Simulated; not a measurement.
# CdO, r2SCAN: a self-consistent calculation at fixed positions

Program: an electronic-structure code (development build), plane waves with its own PAW datasets. The cell is strained, with displaced atoms. It was generated, and needn't be a real material.

## Input

Lengths are in Å, energies in eV and positions fractional. Keys for the starting density, mixing and convergence are left out.

```yaml
crystal:
  lattice:
    - [-0.034192, 2.287678, 2.418733]
    - [2.35366, -0.034109, 2.41865]
    - [2.360408, 2.294344, -0.040857]
  atoms:
    - { symbol: Cd, position: [0.994017, 0.990013, 0.017227] }
    - { symbol: O, position: [0.472473, 0.455068, 0.499578] }
kpoints:
  mp_grid: { grid: [7, 6, 6], shift: [0.5, 0.5, 0.5] }
magnetization:
  spin_polarized: false
scf:
  occupations: { method: methfessel_paxton, width: 0.0177 }
  lower_state_search: "off"
hamiltonian:
  pseudopotentials: { kind: paw }
  xc: r2scan
basis:
  ecutwfc: 500
```

## Result

- Free energy: -8836.6016 eV per cell, -4418.3008 eV per atom (its zero depends on the PAW datasets)
- Energy extrapolated to zero smearing: -8836.6016 eV per cell
- Valence electrons: 26
- k-points at the start of the run: 126
- Spin: not polarised

Electrons near each atom are the smooth valence density's integral over a sphere (radii in Å: Cd 1.40, O 0.95). The spheres may overlap, only waves up to 11 Å⁻¹ are summed, and the values aren't ionic charges.

| Atom | Electrons |
|---|---|
| Cd 1 | 18.69 |
| O 2 | 5.63 |

Long-wave Fourier components of the smooth valence density, as the integral over the cell of the density times exp(-iG·r), in electrons:

| h k l | d, Å | Re | Im |
|---|---|---|---|
| 0 0 1 | 2.759 | 8.36 | -1.38 |
| 0 1 0 | 2.750 | 8.57 | -0.39 |
| 1 0 0 | 2.749 | 8.48 | -0.26 |
| 1 1 1 | 2.697 | 8.74 | -1.94 |
| 1 1 0 | 2.439 | 14.9 | 2.83 |
| 0 1 1 | 2.374 | 14.8 | 0.53 |
| 1 0 1 | 2.308 | 14.5 | -0.14 |
| 1 0 -1 | 1.716 | 9.74 | 1.49 |
| 0 1 -1 | 1.691 | 9.42 | 1.87 |
| 1 2 1 | 1.687 | 8.97 | 1.91 |
| 1 -1 0 | 1.665 | 9.35 | -0.42 |
| 2 1 1 | 1.662 | 8.90 | 1.49 |
| 1 1 2 | 1.645 | 8.89 | 0.14 |
| 1 1 -1 | 1.472 | 4.08 | 0.45 |

This state isn't known to be the ground state.
